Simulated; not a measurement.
# Rh2Pb4, HSE06: a self-consistent calculation at fixed positions

Program: an electronic-structure code (development build), plane waves with its own PAW datasets. The cell is strained, with displaced atoms. It was generated, and needn't be a real material.

## Input

Lengths are in Å, energies in eV and positions fractional. Keys for the starting density, mixing and convergence are left out.

```yaml
crystal:
  lattice:
    - [-3.329706, 3.358577, 2.876248]
    - [3.410359, -3.423516, 3.042889]
    - [3.378915, 3.472725, -2.950576]
  atoms:
    - { symbol: Rh, position: [0.312442, 0.322838, 0.010563] }
    - { symbol: Rh, position: [0.703929, 0.754044, 0.986702] }
    - { symbol: Pb, position: [0.662612, 0.174893, 0.809713] }
    - { symbol: Pb, position: [0.162458, 0.324743, 0.555078] }
    - { symbol: Pb, position: [0.303119, 0.86538, 0.203672] }
    - { symbol: Pb, position: [0.904595, 0.773316, 0.537586] }
kpoints:
  mp_grid: { grid: [2, 2, 2], shift: [0, 0, 0] }
magnetization:
  spin_polarized: false
scf:
  occupations: { method: fermi_dirac }
hamiltonian:
  pseudopotentials: { kind: paw }
  xc: hse06
basis:
  ecutwfc: 420
```

## Result

The hybrid ran on the mesh above. Its free energy and density were then corrected to a 4×4×4 mesh, by adding the change that a PBE run showed between the two meshes.

- Free energy: -60448.8926 eV per cell, -10074.8154 eV per atom (its zero depends on the PAW datasets)
- Valence electrons: 90
- k-points at the start of the run: 8
- Spin: not polarised

Electrons near each atom are the smooth valence density's integral over a sphere (radii in Å: Rh 1.40, Pb 1.40). The spheres may overlap, only waves up to 11 Å⁻¹ are summed, and the values aren't ionic charges.

| Atom | Electrons |
|---|---|
| Rh 1 | 16.39 |
| Rh 2 | 16.29 |
| Pb 3 | 12.05 |
| Pb 4 | 12.18 |
| Pb 5 | 12.03 |
| Pb 6 | 12.08 |

Long-wave Fourier components of the smooth valence density, as its integral over the cell times exp(-iG·r), in electrons:

| h k l | d, Å | Re | Im |
|---|---|---|---|
| 0 0 1 | 4.850 | 14.8 | 6.07 |
| 1 -1 0 | 4.779 | 19.8 | 1.68 |
| 0 1 0 | 4.522 | 2.58 | 0.95 |
| 0 1 -1 | 4.522 | -13.8 | 1.96 |
| 1 0 0 | 4.424 | -4.09 | -3.37 |
| 1 0 -1 | 4.400 | -7.58 | 1.42 |
| 1 -1 1 | 3.415 | 4.33 | 5.22 |
| 1 -1 -1 | 3.393 | 11.7 | -0.16 |
| 1 1 -1 | 2.958 | 7.81 | 3.32 |
| 1 -2 1 | 2.734 | 17.1 | 3.13 |
| 0 1 1 | 2.733 | 9.67 | -2.53 |
| 0 1 -2 | 2.732 | -14.9 | 0.73 |
| 1 -2 0 | 2.729 | -21.2 | -8.67 |
| 1 0 1 | 2.716 | -28.8 | 3.58 |

This state isn't known to be the ground state.
